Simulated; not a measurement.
# Pb4As2O6Cl4, PBE: a self-consistent calculation at fixed positions

Program: an electronic-structure code (development build), plane waves with its own PAW datasets. The cell is strained, with displaced atoms. It was generated, and needn't be a real material.

## Input

Lengths are in Å, energies in eV and positions fractional. Keys for the starting density, mixing and convergence are left out.

```yaml
crystal:
  lattice:
    - [6.4399, 0.003002, -0.009552]
    - [0.002587, 5.434155, 0.057807]
    - [-0.126279, 0.097171, 9.437096]
  atoms:
    - { symbol: Pb, position: [0.283394, 0.270475, 0.447161] }
    - { symbol: Pb, position: [0.70518, 0.752796, 0.564691] }
    - { symbol: Pb, position: [0.537106, 0.250297, 0.841572] }
    - { symbol: Pb, position: [0.464804, 0.765053, 0.16418] }
    - { symbol: As, position: [0.76066, 0.24698, 0.313288] }
    - { symbol: As, position: [0.248087, 0.762488, 0.691617] }
    - { symbol: O, position: [0.735506, 0.261304, 0.106741] }
    - { symbol: O, position: [0.248066, 0.762471, 0.876322] }
    - { symbol: O, position: [0.614918, 0.018422, 0.345186] }
    - { symbol: O, position: [0.400721, 0.522908, 0.656119] }
    - { symbol: O, position: [0.438285, 0.989447, 0.642432] }
    - { symbol: O, position: [0.598398, 0.476797, 0.354129] }
    - { symbol: Cl, position: [0.24101, 0.263536, 0.084981] }
    - { symbol: Cl, position: [0.755612, 0.755491, 0.898956] }
    - { symbol: Cl, position: [0.884082, 0.257338, 0.653141] }
    - { symbol: Cl, position: [0.103165, 0.76409, 0.362947] }
kpoints:
  mp_grid: { grid: [3, 4, 2], shift: [0.0, 0.5, 0.0] }
magnetization:
  spin_polarized: false
scf:
  occupations: { method: fermi_dirac }
  lower_state_search: "off"
hamiltonian:
  pseudopotentials: { kind: paw }
  xc: pbe
basis:
  ecutwfc: 420
```

## Result

- Free energy: -65060.5681 eV per cell, -4066.2855 eV per atom (its zero depends on the PAW datasets)
- Energy extrapolated to zero smearing: -65060.4339 eV per cell
- Valence electrons: 150
- k-points at the start of the run: 12
- Spin: not polarised

Electrons near each atom are the smooth valence density's integral over a sphere (radii in Å: Pb 1.40, As 1.40, O 0.95, Cl 1.28). The spheres may overlap, only waves up to 11 Å⁻¹ are summed, and the values aren't ionic charges.

| Atom | Electrons |
|---|---|
| Pb 1 | 11.78 |
| Pb 2 | 11.86 |
| Pb 3 | 11.76 |
| Pb 4 | 11.73 |
| As 5 | 15.94 |
| As 6 | 15.65 |
| O 7 | 5.43 |
| O 8 | 5.58 |
| O 9 | 5.91 |
| O 10 | 5.81 |
| O 11 | 5.72 |
| O 12 | 5.79 |
| Cl 13 | 6.11 |
| Cl 14 | 6.13 |
| Cl 15 | 6.19 |
| Cl 16 | 6.18 |

Long-wave Fourier components of the smooth valence density, as its integral over the cell times exp(-iG·r), in electrons:

| h k l | d, Å | Re | Im |
|---|---|---|---|
| 0 0 1 | 9.435 | -22.8 | 2.20 |
| 1 0 0 | 6.439 | -36.6 | 1.90 |
| 0 1 0 | 5.433 | 1.11 | -0.28 |
| 1 0 -1 | 5.356 | -18.1 | 0.70 |
| 1 0 1 | 5.282 | 15.8 | -1.79 |
| 0 1 1 | 4.752 | -18.8 | -0.47 |
| 0 0 2 | 4.718 | -15.1 | 0.59 |
| 0 1 -1 | 4.666 | 19.9 | -0.96 |
| 1 1 0 | 4.155 | 16.4 | 0.84 |
| 1 -1 0 | 4.150 | -17.9 | 1.79 |
| 1 -1 -1 | 3.835 | -14.0 | -2.38 |
| 1 0 -2 | 3.833 | 18.2 | -3.84 |
| 1 1 1 | 3.812 | -1.05 | -0.88 |
| 1 1 -1 | 3.794 | 11.6 | -0.29 |

This state isn't known to be the ground state.
